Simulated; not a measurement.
# Li6Sb2Au2Ag2Te4, r2SCAN: a self-consistent calculation at fixed positions

Program: an electronic-structure code (development build), plane waves with its own PAW datasets. The cell is a stack of two films. It was generated, and needn't be a real material.

## Input

Lengths are in Å, energies in eV and positions fractional. Keys for the starting density, mixing and convergence are left out.

```yaml
crystal:
  lattice:
    - [4.923139, 0.007808, 0.001501]
    - [0.007244, 4.557321, 0.016157]
    - [0.004408, 0.051124, 14.545192]
  atoms:
    - { symbol: Li, position: [0.878763, 0.373441, 0.170463] }
    - { symbol: Li, position: [0.381579, 0.867999, 0.398888] }
    - { symbol: Li, position: [0.858323, 0.884501, 0.044262] }
    - { symbol: Li, position: [0.369975, 0.380051, 0.280699] }
    - { symbol: Li, position: [0.375227, 0.396113, 0.053177] }
    - { symbol: Li, position: [0.864149, 0.884122, 0.273506] }
    - { symbol: Sb, position: [0.39504, 0.873883, 0.170244] }
    - { symbol: Sb, position: [0.872832, 0.374885, 0.381967] }
    - { symbol: Au, position: [0.848843, 0.952933, 0.520616] }
    - { symbol: Au, position: [0.829425, 0.939339, 0.787966] }
    - { symbol: Ag, position: [0.349574, 0.463873, 0.517247] }
    - { symbol: Ag, position: [0.32016, 0.459503, 0.787964] }
    - { symbol: Te, position: [0.442205, 0.952138, 0.647905] }
    - { symbol: Te, position: [0.202372, 0.940224, 0.917682] }
    - { symbol: Te, position: [0.948662, 0.439648, 0.669948] }
    - { symbol: Te, position: [0.696604, 0.447058, 0.917827] }
kpoints:
  mp_grid: { grid: [4, 4, 2], shift: [0.5, 0.0, 0.5] }
magnetization:
  spin_polarized: false
scf:
  occupations: { method: fermi_dirac, width: 0.0104 }
  lower_state_search: "off"
hamiltonian:
  pseudopotentials: { kind: paw }
  xc: r2scan
basis:
  ecutwfc: 500
```

## Result

- Free energy: -83745.7188 eV per cell, -5234.1074 eV per atom (its zero depends on the PAW datasets)
- Energy extrapolated to zero smearing: -83745.7172 eV per cell
- Valence electrons: 188
- k-points at the start of the run: 16
- Spin: not polarised

Electrons near each atom are the smooth valence density's integral over a sphere (radii in Å: Li 1.40, Sb 1.40, Au 1.40, Ag 1.40, Te 1.40). The spheres may overlap, only waves up to 11 Å⁻¹ are summed, and the values aren't ionic charges.

| Atom | Electrons |
|---|---|
| Li 1 | 2.45 |
| Li 2 | 2.53 |
| Li 3 | 2.73 |
| Li 4 | 2.72 |
| Li 5 | 2.76 |
| Li 6 | 2.74 |
| Sb 7 | 13.20 |
| Sb 8 | 13.15 |
| Au 9 | 17.80 |
| Au 10 | 17.93 |
| Ag 11 | 17.96 |
| Ag 12 | 18.21 |
| Te 13 | 14.11 |
| Te 14 | 14.18 |
| Te 15 | 14.15 |
| Te 16 | 14.18 |

Long-wave Fourier components of the smooth valence density, as its integral over the cell times exp(-iG·r), in electrons:

| h k l | d, Å | Re | Im |
|---|---|---|---|
| 0 0 1 | 14.545 | -18.1 | 47.6 |
| 0 0 2 | 7.272 | -1.54 | 7.75 |
| 1 0 0 | 4.923 | -1.43 | -0.24 |
| 0 0 3 | 4.848 | -26.4 | 5.94 |
| 1 0 1 | 4.664 | -6.69 | -2.72 |
| 1 0 -1 | 4.662 | -7.77 | -10.8 |
| 0 1 0 | 4.557 | -1.76 | 2.50 |
| 0 1 1 | 4.357 | 7.09 | 5.44 |
| 0 1 -1 | 4.340 | 6.56 | 10.6 |
| 1 0 2 | 4.078 | -10.8 | 15.9 |
| 1 0 -2 | 4.076 | 11.0 | -10.5 |
| 0 1 2 | 3.874 | 9.25 | -16.2 |
| 0 1 -2 | 3.849 | -11.4 | 11.4 |
| 0 0 4 | 3.636 | 4.42 | 7.34 |

This state isn't known to be the ground state.
